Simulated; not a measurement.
# K2Yb2S4, PBE: a self-consistent calculation at fixed positions

Program: an electronic-structure code (development build), plane waves with its own PAW datasets. The cell is strained, with displaced atoms. It was generated, and needn't be a real material.

## Input

Lengths are in Å, energies in eV and positions fractional. Keys for the starting density, mixing and convergence are left out.

```yaml
crystal:
  lattice:
    - [5.970231, 3.32732, 0.086821]
    - [-2.052416, 3.435294, 0.038996]
    - [0.075053, -2.164226, 7.250404]
  atoms:
    - { symbol: K, position: [0.036558, 0.045549, 0.985169] }
    - { symbol: K, position: [0.47942, 0.492063, 0.995031] }
    - { symbol: Yb, position: [0.26657, 0.71434, 0.485893] }
    - { symbol: Yb, position: [0.810777, 0.20702, 0.489537] }
    - { symbol: S, position: [0.134189, 0.366885, 0.706304] }
    - { symbol: S, position: [0.623057, 0.865241, 0.723166] }
    - { symbol: S, position: [0.398282, 0.118003, 0.239353] }
    - { symbol: S, position: [0.865446, 0.712068, 0.267188] }
kpoints:
  mp_grid: { grid: [3, 5, 3], shift: [0.5, 0.5, 0.0] }
magnetization:
  spin_polarized: false
scf:
  occupations: { method: fermi_dirac }
  lower_state_search: "off"
hamiltonian:
  pseudopotentials: { kind: paw }
  xc: pbe
basis:
  ecutwfc: 420
```

## Result

- Free energy: -34284.7824 eV per cell, -4285.5978 eV per atom (its zero depends on the PAW datasets)
- Energy extrapolated to zero smearing: -34284.5534 eV per cell
- Valence electrons: 90
- k-points at the start of the run: 23
- Spin: not polarised

Electrons near each atom are the smooth valence density's integral over a sphere (radii in Å: K 1.40, Yb 1.40, S 1.32). The spheres may overlap, only waves up to 11 Å⁻¹ are summed, and the values aren't ionic charges.

| Atom | Electrons |
|---|---|
| K 1 | 7.91 |
| K 2 | 7.96 |
| Yb 3 | 21.91 |
| Yb 4 | 22.10 |
| S 5 | 5.44 |
| S 6 | 5.24 |
| S 7 | 5.30 |
| S 8 | 5.42 |

Long-wave Fourier components of the smooth valence density, as its integral over the cell times exp(-iG·r), in electrons:

| h k l | d, Å | Re | Im |
|---|---|---|---|
| 0 0 1 | 7.282 | -30.7 | -2.65 |
| 1 0 0 | 6.775 | 4.66 | -3.65 |
| 1 0 -1 | 5.315 | -7.08 | -1.88 |
| 1 0 1 | 4.668 | -5.95 | -0.84 |
| 0 1 0 | 3.877 | 2.51 | -0.69 |
| 0 1 -1 | 3.837 | -2.19 | -0.95 |
| 0 0 2 | 3.641 | 34.0 | 4.26 |
| 1 -1 0 | 3.456 | -17.5 | 17.8 |
| 1 0 -2 | 3.396 | 5.44 | -5.14 |
| 2 0 0 | 3.387 | -19.0 | 14.6 |
| 1 1 -1 | 3.350 | -24.9 | 0.29 |
| 1 -1 1 | 3.327 | 30.0 | -14.4 |
| 1 1 0 | 3.280 | 32.3 | 0.00 |
| 2 0 -1 | 3.236 | 26.1 | -17.3 |

This state isn't known to be the ground state.
